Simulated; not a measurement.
# PIn, Hartree-Fock: a self-consistent calculation at fixed positions

Program: an electronic-structure code (development build), plane waves with its own PAW datasets. The cell matches entry 1010146 of the Crystallography Open Database, at 1.035 times its volume per atom.

## Input

Lengths are in Å, energies in eV and positions fractional. Keys for the starting density, mixing and convergence are left out.

```yaml
crystal:
  lattice:
    - [0.0, 2.964659, 2.964659]
    - [2.964659, 0.0, 2.964659]
    - [2.964659, 2.964659, 0.0]
  atoms:
    - { symbol: P, position: [0.25, 0.25, 0.25] }
    - { symbol: In, position: [0.0, 0.0, 0.0] }
kpoints:
  mp_grid: { grid: [3, 3, 3], shift: [0, 0, 0] }
magnetization:
  spin_polarized: false
scf:
  occupations: { method: fermi_dirac, width: 0.0429 }
hamiltonian:
  pseudopotentials: { kind: paw }
  xc: hf
basis:
  ecutwfc: 420
```

## Result

The hybrid ran on the mesh above. Its free energy and density were then corrected to a 5×5×5 mesh, by adding the change that a PBE run showed between the two meshes.

- Free energy: -6282.9195 eV per cell, -3141.4597 eV per atom (its zero depends on the PAW datasets)
- Valence electrons: 18
- k-points at the start of the run: 4
- Spin: not polarised

Electrons near each atom are the smooth valence density's integral over a sphere (radii in Å: P 1.39, In 1.40). The spheres may overlap, only waves up to 11 Å⁻¹ are summed, and the values aren't ionic charges.

| Atom | Electrons |
|---|---|
| P 1 | 4.63 |
| In 2 | 11.45 |

Long-wave Fourier components of the smooth valence density, as its integral over the cell times exp(-iG·r), in electrons:

| h k l | d, Å | Re | Im |
|---|---|---|---|
| 0 0 1 | 3.423 | 8.35 | -2.40 |
| 0 1 0 | 3.423 | 8.35 | -2.40 |
| 1 0 0 | 3.423 | 8.35 | -2.40 |
| 1 1 1 | 3.423 | 8.35 | 2.40 |
| 0 1 1 | 2.965 | 5.72 | 0.00 |
| 1 0 1 | 2.965 | 5.72 | 0.00 |
| 1 1 0 | 2.965 | 5.72 | 0.00 |
| 1 2 1 | 2.096 | 5.52 | 0.00 |
| 2 1 1 | 2.096 | 5.52 | 0.00 |
| 0 1 -1 | 2.096 | 5.52 | 0.00 |
| 1 0 -1 | 2.096 | 5.52 | 0.00 |
| 1 1 2 | 2.096 | 5.52 | 0.00 |
| 1 -1 0 | 2.096 | 5.52 | 0.00 |
| 1 1 -1 | 1.788 | 3.99 | 0.06 |

This state isn't known to be the ground state.
